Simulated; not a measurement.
# TiO3Eu, PBE: a self-consistent calculation at fixed positions

Program: an electronic-structure code (development build), plane waves with its own PAW datasets. The cell is disordered. It was generated, and needn't be a real material.

## Input

Lengths are in Å, energies in eV and positions fractional. Keys for the starting density, mixing and convergence are left out.

```yaml
crystal:
  lattice:
    - [3.980665, -0.418606, -0.485343]
    - [0.154317, 4.608125, -0.691449]
    - [-0.679316, 1.003999, 3.516646]
  atoms:
    - { symbol: Ti, position: [0.886803, 0.348926, 0.221419] }
    - { symbol: O, position: [0.019517, 0.10985, 0.79912] }
    - { symbol: O, position: [0.486506, 0.336248, 0.517467] }
    - { symbol: O, position: [0.318872, 0.363184, 0.911828] }
    - { symbol: Eu, position: [0.37559, 0.827682, 0.557032] }
kpoints:
  mp_grid: { grid: [5, 4, 5], shift: [0.0, 0.0, 0.0] }
magnetization:
  spin_polarized: false
scf:
  occupations: { method: fermi_dirac }
  lower_state_search: "off"
hamiltonian:
  pseudopotentials: { kind: paw }
  xc: pbe
basis:
  ecutwfc: 420
```

## Result

- Free energy: -12959.4201 eV per cell, -2591.8840 eV per atom (its zero depends on the PAW datasets)
- Energy extrapolated to zero smearing: -12959.0240 eV per cell
- Valence electrons: 47
- k-points at the start of the run: 51
- Spin: not polarised

Electrons near each atom are the smooth valence density's integral over a sphere (radii in Å: Ti 1.40, O 0.95, Eu 1.40). The spheres may overlap, only waves up to 11 Å⁻¹ are summed, and the values aren't ionic charges.

| Atom | Electrons |
|---|---|
| Ti 1 | 10.85 |
| O 2 | 5.60 |
| O 3 | 5.63 |
| O 4 | 5.59 |
| Eu 5 | 14.84 |

Long-wave Fourier components of the smooth valence density, as the integral over the cell of the density times exp(-iG·r), in electrons:

| h k l | d, Å | Re | Im |
|---|---|---|---|
| 0 1 0 | 4.628 | -1.53 | -8.08 |
| 1 0 0 | 3.817 | -3.90 | -8.05 |
| 0 0 1 | 3.500 | -8.13 | 3.36 |
| 1 0 -1 | 3.122 | 1.93 | 9.56 |
| 1 -1 0 | 2.965 | -5.59 | 4.48 |
| 0 1 1 | 2.952 | -8.01 | -1.52 |
| 1 1 0 | 2.924 | 6.64 | -11.3 |
| 1 -1 -1 | 2.731 | 10.4 | -6.23 |
| 0 1 -1 | 2.655 | -0.15 | -14.5 |
| 1 1 -1 | 2.466 | -1.36 | 2.47 |
| 0 2 0 | 2.314 | -7.35 | 14.5 |
| 1 0 1 | 2.248 | 16.1 | -0.95 |
| 1 1 1 | 2.073 | -5.91 | 5.51 |
| 0 2 1 | 2.036 | 8.01 | -4.21 |

This state isn't known to be the ground state. Spin polarisation was switched off, and a magnetic state may lie much lower.
